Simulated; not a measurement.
# RbAlF4, BLYP: a self-consistent calculation at fixed positions

Program: an electronic-structure code (development build), plane waves with its own PAW datasets. The cell is strained, with displaced atoms. It was generated, and needn't be a real material.

## Input

Lengths are in Å, energies in eV and positions fractional. Keys for the starting density, mixing and convergence are left out.

```yaml
crystal:
  lattice:
    - [3.739937, -0.017609, 0.053225]
    - [-0.017609, 3.688477, 0.011884]
    - [0.09174, 0.020483, 6.39557]
  atoms:
    - { symbol: Rb, position: [0.487239, 0.477626, 0.486313] }
    - { symbol: Al, position: [0.025984, 0.006654, 0.001972] }
    - { symbol: F, position: [0.500331, 0.994216, 0.00515] }
    - { symbol: F, position: [0.008216, 0.482331, 0.004987] }
    - { symbol: F, position: [0.986763, 0.993149, 0.265295] }
    - { symbol: F, position: [0.984394, 0.008117, 0.73372] }
kpoints:
  mp_grid: { grid: [5, 5, 3], shift: [0.5, 0.5, 0.5] }
magnetization:
  spin_polarized: false
scf:
  occupations: { method: fermi_dirac }
  lower_state_search: "off"
hamiltonian:
  pseudopotentials: { kind: paw }
  xc: blyp
basis:
  ecutwfc: 420
```

## Result

- Free energy: -7072.8467 eV per cell, -1178.8078 eV per atom (its zero depends on the PAW datasets)
- Energy extrapolated to zero smearing: -7072.8467 eV per cell
- Valence electrons: 40
- k-points at the start of the run: 38
- Spin: not polarised

Electrons near each atom are the smooth valence density's integral over a sphere (radii in Å: Rb 1.40, Al 1.40, F 0.96). The spheres may overlap, only waves up to 11 Å⁻¹ are summed, and the values aren't ionic charges.

| Atom | Electrons |
|---|---|
| Rb 1 | 7.44 |
| Al 2 | 5.01 |
| F 3 | 6.81 |
| F 4 | 6.82 |
| F 5 | 6.80 |
| F 6 | 6.78 |

Long-wave Fourier components of the smooth valence density, as its integral over the cell times exp(-iG·r), in electrons:

| h k l | d, Å | Re | Im |
|---|---|---|---|
| 0 0 1 | 6.394 | 6.74 | -1.07 |
| 1 0 0 | 3.739 | 7.66 | 0.24 |
| 0 1 0 | 3.688 | 7.77 | -1.28 |
| 1 0 1 | 3.268 | 3.81 | 0.26 |
| 0 1 1 | 3.204 | 4.30 | 0.53 |
| 0 0 2 | 3.197 | 5.03 | -0.04 |
| 1 0 -1 | 3.188 | 3.91 | -0.49 |
| 0 1 -1 | 3.186 | 3.33 | -0.20 |
| 1 -1 0 | 2.638 | 3.70 | 1.76 |
| 1 1 0 | 2.613 | 3.51 | 1.06 |
| 1 0 2 | 2.465 | -12.5 | -1.98 |
| 1 -1 1 | 2.452 | -14.0 | 1.04 |
| 1 1 1 | 2.440 | -13.0 | -1.19 |
| 1 -1 -1 | 2.426 | -12.9 | 1.06 |

This state isn't known to be the ground state.
